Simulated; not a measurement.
# I2N2Re4, PBE: a self-consistent calculation at fixed positions

Program: an electronic-structure code (development build), plane waves with its own PAW datasets. The cell is a known structure type with other elements put in, at an estimated volume. It was generated, and needn't be a real material.

## Input

Lengths are in Å, energies in eV and positions fractional. Keys for the starting density, mixing and convergence are left out.

```yaml
crystal:
  lattice:
    - [1.76626359, 3.05925466, 0.0]
    - [-1.76626359, 3.05925466, 0.0]
    - [0.0, 0.0, 20.21037772]
  atoms:
    - { symbol: I, position: [0.3333, 0.3334, 0.75] }
    - { symbol: I, position: [0.6666, 0.6667, 0.25] }
    - { symbol: "N", position: [0.0, 0.0, 0.0] }
    - { symbol: "N", position: [0.0, 0.0, 0.5] }
    - { symbol: Re, position: [0.3333, 0.3334, 0.0826] }
    - { symbol: Re, position: [0.6666, 0.6667, 0.5826] }
    - { symbol: Re, position: [0.3333, 0.3334, 0.4174] }
    - { symbol: Re, position: [0.6667, 0.6667, 0.9174] }
kpoints:
  mp_grid: { grid: [6, 6, 1], shift: [0.0, 0.0, 0.0] }
magnetization:
  spin_polarized: false
scf:
  occupations: { method: fermi_dirac, width: 0.0539 }
  lower_state_search: "off"
hamiltonian:
  pseudopotentials: { kind: paw }
  xc: pbe
basis:
  ecutwfc: 420
```

## Result

- Free energy: -59239.7757 eV per cell, -7404.9720 eV per atom (its zero depends on the PAW datasets)
- Energy extrapolated to zero smearing: -59239.6663 eV per cell
- Valence electrons: 104
- k-points at the start of the run: 20
- Spin: not polarised

Electrons near each atom are the smooth valence density's integral over a sphere (radii in Å: I 1.40, N 1.02, Re 1.40). The spheres may overlap, only waves up to 11 Å⁻¹ are summed, and the values aren't ionic charges.

| Atom | Electrons |
|---|---|
| I 1 | 14.89 |
| I 2 | 14.89 |
| N 3 | 4.35 |
| N 4 | 4.35 |
| Re 5 | 12.80 |
| Re 6 | 12.80 |
| Re 7 | 12.80 |
| Re 8 | 12.80 |

Long-wave Fourier components of the smooth valence density, as its integral over the cell times exp(-iG·r), in electrons:

| h k l | d, Å | Re | Im |
|---|---|---|---|
| 0 0 2 | 10.105 | 6.04 | 0.00 |
| 0 0 4 | 5.053 | 13.4 | 0.00 |
| 0 0 6 | 3.368 | -51.2 | 0.00 |
| 0 1 0 | 3.059 | -19.9 | 0.01 |
| 1 0 0 | 3.059 | -19.9 | -0.01 |
| 1 1 0 | 3.059 | -19.9 | 0.00 |
| 0 1 1 | 3.025 | 3.67 | 0.00 |
| 0 1 -1 | 3.025 | -3.67 | 0.00 |
| 1 0 1 | 3.025 | 3.67 | 0.01 |
| 1 0 -1 | 3.025 | -3.66 | 0.00 |
| 1 1 1 | 3.025 | -3.67 | 0.00 |
| 1 1 -1 | 3.025 | 3.66 | 0.00 |
| 0 1 2 | 2.928 | 8.17 | 0.00 |
| 0 1 -2 | 2.928 | 8.17 | 0.00 |

This state isn't known to be the ground state.
